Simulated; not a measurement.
# Zr4P2S8, a composed functional: a self-consistent calculation at fixed positions

Program: an electronic-structure code (development build), plane waves with its own PAW datasets. The cell is a known structure type with other elements put in, at an estimated volume. It was generated, and needn't be a real material.

## Input

Lengths are in Å, energies in eV and positions fractional. Keys for the starting density, mixing and convergence are left out.

```yaml
crystal:
  lattice:
    - [0.0, 5.192352, 5.192352]
    - [5.192352, 0.0, 5.192352]
    - [5.192352, 5.192352, 0.0]
  atoms:
    - { symbol: Zr, position: [0.625, 0.625, 0.625] }
    - { symbol: Zr, position: [0.125, 0.625, 0.625] }
    - { symbol: Zr, position: [0.625, 0.625, 0.125] }
    - { symbol: Zr, position: [0.625, 0.125, 0.625] }
    - { symbol: P, position: [0.0, 0.0, 0.0] }
    - { symbol: P, position: [0.25, 0.25, 0.25] }
    - { symbol: S, position: [0.375, 0.375, 0.375] }
    - { symbol: S, position: [0.375, 0.875, 0.875] }
    - { symbol: S, position: [0.375, 0.375, 0.875] }
    - { symbol: S, position: [0.875, 0.375, 0.875] }
    - { symbol: S, position: [0.875, 0.375, 0.375] }
    - { symbol: S, position: [0.875, 0.875, 0.875] }
    - { symbol: S, position: [0.375, 0.875, 0.375] }
    - { symbol: S, position: [0.875, 0.875, 0.375] }
kpoints:
  mp_grid: { grid: [3, 3, 3], shift: [0.0, 0.0, 0.0] }
magnetization:
  spin_polarized: false
scf:
  occupations: { method: fermi_dirac }
  lower_state_search: "off"
hamiltonian:
  pseudopotentials: { kind: paw }
  xc: { exchange: { rpw86: 0.56, rpbe: 0.44 }, correlation: pbe }
basis:
  ecutwfc: 420
```

## Result

- Free energy: -25669.2059 eV per cell, -1833.5147 eV per atom (its zero depends on the PAW datasets)
- Energy extrapolated to zero smearing: -25669.0831 eV per cell
- Valence electrons: 106
- k-points at the start of the run: 4
- Spin: not polarised

Electrons near each atom are the smooth valence density's integral over a sphere (radii in Å: Zr 1.40, P 1.39, S 1.32). The spheres may overlap, only waves up to 11 Å⁻¹ are summed, and the values aren't ionic charges.

| Atom | Electrons |
|---|---|
| Zr 1 | 10.09 |
| Zr 2 | 10.09 |
| Zr 3 | 10.09 |
| Zr 4 | 10.09 |
| P 5 | 4.71 |
| P 6 | 4.71 |
| S 7 | 5.54 |
| S 8 | 5.54 |
| S 9 | 5.54 |
| S 10 | 5.54 |
| S 11 | 5.54 |
| S 12 | 5.54 |
| S 13 | 5.54 |
| S 14 | 5.54 |

Long-wave Fourier components of the smooth valence density, as its integral over the cell times exp(-iG·r), in electrons:

| h k l | d, Å | Re | Im |
|---|---|---|---|
| 0 0 1 | 5.996 | -10.0 | 10.0 |
| 0 1 0 | 5.996 | -10.0 | 10.0 |
| 1 0 0 | 5.996 | -10.0 | 10.0 |
| 1 1 1 | 5.996 | -10.0 | -10.0 |
| 0 1 -1 | 3.671 | 4.76 | 0.00 |
| 1 0 -1 | 3.671 | 4.76 | 0.00 |
| 1 1 2 | 3.671 | 4.76 | 0.00 |
| 1 2 1 | 3.671 | 4.76 | 0.00 |
| 1 -1 0 | 3.671 | 4.76 | 0.00 |
| 2 1 1 | 3.671 | 4.76 | 0.00 |
| 0 1 2 | 3.131 | 10.5 | 10.5 |
| 0 2 1 | 3.131 | 10.5 | 10.5 |
| 1 0 2 | 3.131 | 10.5 | 10.5 |
| 1 1 -1 | 3.131 | 10.5 | -10.5 |

This state isn't known to be the ground state.
